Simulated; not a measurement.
# LiBO4SiC, r2SCAN: a self-consistent calculation at fixed positions

Program: an electronic-structure code (development build), plane waves with its own PAW datasets. The cell is a crystal's, with a point defect. It was generated, and needn't be a real material.

## Input

Lengths are in Å, energies in eV and positions fractional. Keys for the starting density, mixing and convergence are left out.

```yaml
crystal:
  lattice:
    - [0.007436, 4.520808, 0.001828]
    - [4.521914, 0.007436, -0.005589]
    - [2.269, 2.262707, -3.510817]
  atoms:
    - { symbol: Li, position: [0.495873, 0.495151, 0.025299] }
    - { symbol: B, position: [0.717655, 0.248681, 0.521171] }
    - { symbol: O, position: [0.317312, 0.377756, 0.707089] }
    - { symbol: O, position: [0.561588, 0.961822, 0.298513] }
    - { symbol: O, position: [0.998415, 0.905458, 0.732319] }
    - { symbol: O, position: [0.169487, 0.715056, 0.238983] }
    - { symbol: Si, position: [0.04003, 0.029803, 0.960757] }
    - { symbol: C, position: [0.390846, 0.031704, 0.595293] }
kpoints:
  mp_grid: { grid: [5, 5, 5], shift: [0.5, 0.0, 0.5] }
magnetization:
  spin_polarized: false
scf:
  occupations: { method: fermi_dirac }
  lower_state_search: "off"
hamiltonian:
  pseudopotentials: { kind: paw }
  xc: r2scan
basis:
  ecutwfc: 500
```

## Result

- Free energy: -3516.5491 eV per cell, -439.5686 eV per atom (its zero depends on the PAW datasets)
- Energy extrapolated to zero smearing: -3516.5177 eV per cell
- Valence electrons: 38
- k-points at the start of the run: 63
- Spin: not polarised

Electrons near each atom are the smooth valence density's integral over a sphere (radii in Å: Li 1.40, B 1.15, O 0.95, Si 1.40, C 1.06). The spheres may overlap, only waves up to 11 Å⁻¹ are summed, and the values aren't ionic charges.

| Atom | Electrons |
|---|---|
| Li 1 | 3.03 |
| B 2 | 2.71 |
| O 3 | 5.93 |
| O 4 | 5.83 |
| O 5 | 5.92 |
| O 6 | 5.67 |
| Si 7 | 7.92 |
| C 8 | 4.61 |

Long-wave Fourier components of the smooth valence density, as its integral over the cell times exp(-iG·r), in electrons:

| h k l | d, Å | Re | Im |
|---|---|---|---|
| 0 1 1 | 3.805 | 3.56 | 1.80 |
| 1 0 0 | 3.802 | -2.20 | -7.76 |
| 1 0 1 | 3.799 | 5.70 | 3.91 |
| 0 1 0 | 3.797 | 6.41 | 2.92 |
| 0 0 1 | 3.509 | -3.23 | 1.66 |
| 1 1 1 | 3.202 | 2.53 | 0.62 |
| 1 -1 0 | 3.192 | -0.03 | -1.60 |
| 1 1 2 | 2.367 | 2.36 | -9.43 |
| 1 1 0 | 2.364 | 2.08 | 8.05 |
| 1 -1 -1 | 2.364 | 0.42 | -11.9 |
| 1 -1 1 | 2.358 | 5.38 | 12.1 |
| 0 2 1 | 2.261 | -6.11 | 1.00 |
| 2 0 1 | 2.260 | -7.37 | -0.48 |
| 0 1 2 | 2.080 | -4.64 | -2.21 |

This state isn't known to be the ground state.
